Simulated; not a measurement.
# Ru6Sn2Hg2, r2SCAN: a self-consistent calculation at fixed positions

Program: an electronic-structure code (development build), plane waves with its own PAW datasets. The cell is a known structure type with other elements put in, at an estimated volume. It was generated, and needn't be a real material.

## Input

Lengths are in Å, energies in eV and positions fractional. Keys for the starting density, mixing and convergence are left out.

```yaml
crystal:
  lattice:
    - [6.629229, 0.0, 0.0]
    - [0.0, 6.629229, 0.0]
    - [0.0, 0.0, 4.70742]
  atoms:
    - { symbol: Ru, position: [0.0, 0.0, 0.0] }
    - { symbol: Ru, position: [0.5, 0.5, 0.0] }
    - { symbol: Ru, position: [0.7763, 0.2763, 0.5] }
    - { symbol: Ru, position: [0.7237, 0.7763, 0.5] }
    - { symbol: Ru, position: [0.2237, 0.7237, 0.5] }
    - { symbol: Ru, position: [0.2763, 0.2237, 0.5] }
    - { symbol: Sn, position: [0.0, 0.0, 0.5] }
    - { symbol: Sn, position: [0.5, 0.5, 0.5] }
    - { symbol: Hg, position: [0.5, 0.0, 0.0] }
    - { symbol: Hg, position: [0.0, 0.5, 0.0] }
kpoints:
  mp_grid: { grid: [3, 3, 4], shift: [0.0, 0.0, 0.5] }
magnetization:
  spin_polarized: false
scf:
  occupations: { method: fermi_dirac, width: 0.0122 }
  lower_state_search: "off"
hamiltonian:
  pseudopotentials: { kind: paw }
  xc: r2scan
basis:
  ecutwfc: 500
```

## Result

- Free energy: -75058.4804 eV per cell, -7505.8480 eV per atom (its zero depends on the PAW datasets)
- Energy extrapolated to zero smearing: -75058.4729 eV per cell
- Valence electrons: 164
- k-points at the start of the run: 6
- Spin: not polarised

Electrons near each atom are the smooth valence density's integral over a sphere (radii in Å: Ru 1.40, Sn 1.40, Hg 1.40). The spheres may overlap, only waves up to 11 Å⁻¹ are summed, and the values aren't ionic charges.

| Atom | Electrons |
|---|---|
| Ru 1 | 15.06 |
| Ru 2 | 15.06 |
| Ru 3 | 15.08 |
| Ru 4 | 15.08 |
| Ru 5 | 15.08 |
| Ru 6 | 15.08 |
| Sn 7 | 13.49 |
| Sn 8 | 13.49 |
| Hg 9 | 18.40 |
| Hg 10 | 18.40 |

Long-wave Fourier components of the smooth valence density, as its integral over the cell times exp(-iG·r), in electrons:

| h k l | d, Å | Re | Im |
|---|---|---|---|
| 0 0 1 | 4.707 | -15.0 | 0.00 |
| 1 1 0 | 4.688 | 13.6 | 0.00 |
| 1 -1 0 | 4.688 | 13.6 | 0.00 |
| 1 1 1 | 3.322 | -22.7 | 0.00 |
| 1 1 -1 | 3.322 | -22.7 | 0.00 |
| 1 -1 1 | 3.322 | -22.7 | 0.00 |
| 1 -1 -1 | 3.322 | -22.7 | 0.00 |
| 0 2 0 | 3.315 | 26.0 | 0.00 |
| 2 0 0 | 3.315 | 26.0 | 0.00 |
| 1 2 0 | 2.965 | -12.2 | 0.00 |
| 1 -2 0 | 2.965 | 12.2 | 0.00 |
| 2 1 0 | 2.965 | 12.2 | 0.00 |
| 2 -1 0 | 2.965 | -12.2 | 0.00 |
| 0 2 1 | 2.710 | 58.4 | 0.00 |

This state isn't known to be the ground state.
